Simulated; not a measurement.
# Ba2Cr2S3, PBE: a self-consistent calculation at fixed positions

Program: an electronic-structure code (development build), plane waves with its own PAW datasets. The cell is a crystal's, with a point defect. It was generated, and needn't be a real material.

## Input

Lengths are in Å, energies in eV and positions fractional. Keys for the starting density, mixing and convergence are left out.

```yaml
crystal:
  lattice:
    - [4.25106, 0.000625, -0.002467]
    - [0.000703, 4.793179, -0.001905]
    - [-0.005468, -0.003753, 9.406103]
  atoms:
    - { symbol: Ba, position: [0.234657, 0.740663, 0.317089] }
    - { symbol: Ba, position: [0.73305, 0.218285, 0.669317] }
    - { symbol: Cr, position: [0.760871, 0.252103, 0.088368], spin: 3, spin_axis: [1.0, 0.0, 0.0] }
    - { symbol: Cr, position: [0.247991, 0.735903, 0.871302], spin: 3, spin_axis: [-0.5, 0.86602, 0.0] }
    - { symbol: S, position: [0.800264, 0.780053, 0.061063] }
    - { symbol: S, position: [0.716539, 0.252414, 0.345636] }
    - { symbol: S, position: [0.259974, 0.689572, 0.672535] }
kpoints:
  mp_grid: { grid: [4, 4, 2], shift: [0.0, 0.5, 0.5] }
magnetization:
  noncollinear: true
  spin_orbit: false
scf:
  occupations: { method: fermi_dirac }
hamiltonian:
  pseudopotentials: { kind: paw }
  xc: pbe
basis:
  ecutwfc: 420
```

## Result

- Free energy: -21366.2022 eV per cell, -3052.3146 eV per atom (its zero depends on the PAW datasets)
- Energy extrapolated to zero smearing: -21366.1556 eV per cell
- Valence electrons: 66
- k-points at the start of the run: 16
- Spin: spinor wavefunctions
- Total spin moment of the cell: about (0.1, -0.1, 0.0) μB

Electrons near each atom are the smooth valence density's integral over a sphere (radii in Å: Ba 1.40, Cr 1.40, S 1.32). The spheres may overlap, only waves up to 11 Å⁻¹ are summed, and the values aren't ionic charges. The spin moments are the program's own, under a smooth weight round each atom that overlaps its neighbours', so an atom can show some of a neighbour's spin and they needn't add up to the total.

| Atom | Electrons | Spin moment (x, y, z), μB |
|---|---|---|
| Ba 1 | 7.37 | 0.01, 0.00, 0.00 |
| Ba 2 | 7.38 | -0.03, 0.01, 0.00 |
| Cr 3 | 13.08 | 3.01, -1.52, 0.00 |
| Cr 4 | 13.57 | -2.83, 1.43, 0.00 |
| S 5 | 5.42 | 0.04, -0.02, 0.00 |
| S 6 | 5.38 | 0.04, -0.02, 0.00 |
| S 7 | 5.86 | -0.22, 0.11, 0.00 |

Long-wave Fourier components of the smooth valence density, as its integral over the cell times exp(-iG·r), in electrons:

| h k l | d, Å | Re | Im |
|---|---|---|---|
| 0 0 1 | 9.406 | 12.1 | 0.51 |
| 0 1 0 | 4.793 | -1.25 | 4.08 |
| 0 0 2 | 4.703 | -3.67 | -1.85 |
| 0 1 -1 | 4.272 | 9.78 | 3.83 |
| 0 1 1 | 4.269 | -9.20 | 1.83 |
| 1 0 0 | 4.251 | 1.00 | 3.75 |
| 1 0 -1 | 3.876 | -9.87 | 5.43 |
| 1 0 1 | 3.872 | 14.8 | 3.03 |
| 0 1 -2 | 3.358 | 18.6 | -2.79 |
| 0 1 2 | 3.356 | -17.0 | -5.08 |
| 1 1 0 | 3.181 | 29.9 | 4.88 |
| 1 -1 0 | 3.180 | -29.6 | 1.73 |
| 1 0 -2 | 3.155 | -20.0 | 8.80 |
| 1 0 2 | 3.152 | 22.4 | 6.96 |

This state isn't known to be the ground state.
